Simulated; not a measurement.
# NaS, RPBE: a self-consistent calculation at fixed positions

Program: an electronic-structure code (development build), plane waves with its own PAW datasets. The cell is a known structure type with other elements put in, at an estimated volume. It was generated, and needn't be a real material.

## Input

Lengths are in Å, energies in eV and positions fractional. Keys for the starting density, mixing and convergence are left out.

```yaml
crystal:
  lattice:
    - [0.0, 2.73454, 2.73454]
    - [2.73454, 0.0, 2.73454]
    - [2.73454, 2.73454, 0.0]
  atoms:
    - { symbol: Na, position: [0.0, 0.0, 0.0] }
    - { symbol: S, position: [0.5, 0.5, 0.5] }
kpoints:
  mp_grid: { grid: [6, 6, 6], shift: [0.0, 0.0, 0.0] }
magnetization:
  spin_polarized: false
scf:
  occupations: { method: fermi_dirac, width: 0.0145 }
  lower_state_search: "off"
hamiltonian:
  pseudopotentials: { kind: paw }
  xc: rpbe
basis:
  ecutwfc: 420
```

## Result

- Free energy: -2395.1104 eV per cell, -1197.5552 eV per atom (its zero depends on the PAW datasets)
- Energy extrapolated to zero smearing: -2395.1092 eV per cell
- Valence electrons: 15
- k-points at the start of the run: 16
- Spin: not polarised

Electrons near each atom are the smooth valence density's integral over a sphere (radii in Å: Na 1.40, S 1.32). The spheres may overlap, only waves up to 11 Å⁻¹ are summed, and the values aren't ionic charges.

| Atom | Electrons |
|---|---|
| Na 1 | 8.41 |
| S 2 | 5.12 |

Long-wave Fourier components of the smooth valence density, as its integral over the cell times exp(-iG·r), in electrons:

| h k l | d, Å | Re | Im |
|---|---|---|---|
| 0 0 1 | 3.158 | 3.96 | 0.00 |
| 0 1 0 | 3.158 | 3.96 | 0.00 |
| 1 0 0 | 3.158 | 3.96 | 0.00 |
| 1 1 1 | 3.158 | 3.96 | 0.00 |
| 0 1 1 | 2.735 | 8.56 | 0.00 |
| 1 0 1 | 2.735 | 8.56 | 0.00 |
| 1 1 0 | 2.735 | 8.56 | 0.00 |
| 0 1 -1 | 1.934 | 5.85 | 0.00 |
| 1 0 -1 | 1.934 | 5.85 | 0.00 |
| 1 1 2 | 1.934 | 5.85 | 0.00 |
| 1 2 1 | 1.934 | 5.85 | 0.00 |
| 1 -1 0 | 1.934 | 5.85 | 0.00 |
| 2 1 1 | 1.934 | 5.85 | 0.00 |
| 0 1 2 | 1.649 | 4.31 | 0.00 |

This state isn't known to be the ground state.
